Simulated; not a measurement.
# TbPd2, a composed functional: a self-consistent calculation at fixed positions

Program: an electronic-structure code (development build), plane waves with its own PAW datasets. The cell is a known structure type with other elements put in, then strained and with its atoms displaced. It was generated, and needn't be a real material.

## Input

Lengths are in Å, energies in eV and positions fractional. Keys for the starting density, mixing and convergence are left out.

```yaml
crystal:
  lattice:
    - [0.074269, 3.451444, -0.137658]
    - [3.551805, 0.074269, 0.017896]
    - [1.791344, 1.929721, -4.434154]
  atoms:
    - { symbol: Tb, position: [0.988825, 0.004963, 0.007259] }
    - { symbol: Pd, position: [0.320841, 0.302751, 0.322821] }
    - { symbol: Pd, position: [0.644462, 0.633827, 0.662411] }
kpoints:
  mp_grid: { grid: [6, 5, 4], shift: [0.5, 0.0, 0.0] }
magnetization:
  spin_polarized: false
scf:
  occupations: { method: fermi_dirac }
  lower_state_search: "off"
hamiltonian:
  pseudopotentials: { kind: paw }
  xc: { exchange: { pbe: 0.4, b88: 0.6 }, correlation: pbe }
basis:
  ecutwfc: 420
```

## Result

- Free energy: -23925.2508 eV per cell, -7975.0836 eV per atom (its zero depends on the PAW datasets)
- Energy extrapolated to zero smearing: -23924.8313 eV per cell
- Valence electrons: 55
- k-points at the start of the run: 60
- Spin: not polarised

Electrons near each atom are the smooth valence density's integral over a sphere (radii in Å: Tb 1.40, Pd 1.40). The spheres may overlap, only waves up to 11 Å⁻¹ are summed, and the values aren't ionic charges.

| Atom | Electrons |
|---|---|
| Tb 1 | 17.12 |
| Pd 2 | 17.40 |
| Pd 3 | 17.36 |

Long-wave Fourier components of the smooth valence density, as its integral over the cell times exp(-iG·r), in electrons:

| h k l | d, Å | Re | Im |
|---|---|---|---|
| 0 0 1 | 4.364 | 0.60 | -1.32 |
| 0 1 0 | 3.302 | 0.03 | -2.90 |
| 1 0 1 | 3.291 | 0.34 | -1.60 |
| 0 1 1 | 3.273 | 0.01 | -4.06 |
| 1 0 0 | 3.119 | -0.65 | -0.54 |
| 1 1 1 | 2.526 | 28.7 | 6.84 |
| 1 -1 0 | 2.419 | 28.5 | -0.74 |
| 1 0 2 | 2.313 | 26.8 | 3.42 |
| 0 1 -1 | 2.264 | 26.3 | 2.80 |
| 0 1 2 | 2.236 | 25.3 | 3.91 |
| 1 1 2 | 2.233 | 0.96 | -3.82 |
| 0 0 2 | 2.182 | -0.43 | -1.63 |
| 1 -1 1 | 2.175 | 0.21 | 0.85 |
| 1 1 0 | 2.141 | 1.19 | -1.97 |

This state isn't known to be the ground state.
